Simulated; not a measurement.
# ZrF6Cs2, PBE: a self-consistent calculation at fixed positions

Program: an electronic-structure code (development build), plane waves with its own PAW datasets. The cell is a known structure type with other elements put in, at an estimated volume. It was generated, and needn't be a real material.

## Input

Lengths are in Å, energies in eV and positions fractional. Keys for the starting density, mixing and convergence are left out.

```yaml
crystal:
  lattice:
    - [6.285197, 0.0, 0.0]
    - [-3.142598, 5.44314, 0.0]
    - [0.0, 0.0, 4.933685]
  atoms:
    - { symbol: Zr, position: [0.0, 0.0, 0.0] }
    - { symbol: F, position: [0.167, 0.833, 0.206] }
    - { symbol: F, position: [0.167, 0.334, 0.206] }
    - { symbol: F, position: [0.666, 0.833, 0.206] }
    - { symbol: F, position: [0.833, 0.167, 0.794] }
    - { symbol: F, position: [0.334, 0.167, 0.794] }
    - { symbol: F, position: [0.833, 0.666, 0.794] }
    - { symbol: Cs, position: [0.3333, 0.6667, 0.691] }
    - { symbol: Cs, position: [0.6667, 0.3333, 0.309] }
kpoints:
  mp_grid: { grid: [4, 4, 4], shift: [0.0, 0.0, 0.0] }
magnetization:
  spin_polarized: false
scf:
  occupations: { method: gaussian, width: 0.2738 }
  lower_state_search: "off"
hamiltonian:
  pseudopotentials: { kind: paw }
  xc: pbe
basis:
  ecutwfc: 420
```

## Result

- Free energy: -20389.1274 eV per cell, -2265.4586 eV per atom (its zero depends on the PAW datasets)
- Energy extrapolated to zero smearing: -20389.1274 eV per cell
- Valence electrons: 72
- k-points at the start of the run: 24
- Spin: not polarised

Electrons near each atom are the smooth valence density's integral over a sphere (radii in Å: Zr 1.40, F 0.96, Cs 1.40). The spheres may overlap, only waves up to 11 Å⁻¹ are summed, and the values aren't ionic charges.

| Atom | Electrons |
|---|---|
| Zr 1 | 10.16 |
| F 2 | 6.70 |
| F 3 | 6.70 |
| F 4 | 6.70 |
| F 5 | 6.70 |
| F 6 | 6.70 |
| F 7 | 6.70 |
| Cs 8 | 6.72 |
| Cs 9 | 6.72 |

Long-wave Fourier components of the smooth valence density, as its integral over the cell times exp(-iG·r), in electrons:

| h k l | d, Å | Re | Im |
|---|---|---|---|
| 0 1 0 | 5.443 | 9.25 | 0.00 |
| 1 0 0 | 5.443 | 9.25 | 0.00 |
| 1 -1 0 | 5.443 | 9.24 | 0.00 |
| 0 0 1 | 4.934 | 15.1 | 0.00 |
| 0 1 1 | 3.655 | 13.4 | 0.00 |
| 0 1 -1 | 3.655 | 6.82 | 0.00 |
| 1 0 1 | 3.655 | 6.82 | 0.00 |
| 1 0 -1 | 3.655 | 13.4 | 0.00 |
| 1 -1 1 | 3.655 | 13.4 | 0.00 |
| 1 -1 -1 | 3.655 | 6.82 | 0.00 |
| 1 1 0 | 3.143 | 1.29 | 0.00 |
| 1 -2 0 | 3.143 | 1.29 | 0.00 |
| 2 -1 0 | 3.143 | 1.29 | 0.00 |
| 0 2 0 | 2.722 | -12.9 | 0.00 |

This state isn't known to be the ground state.
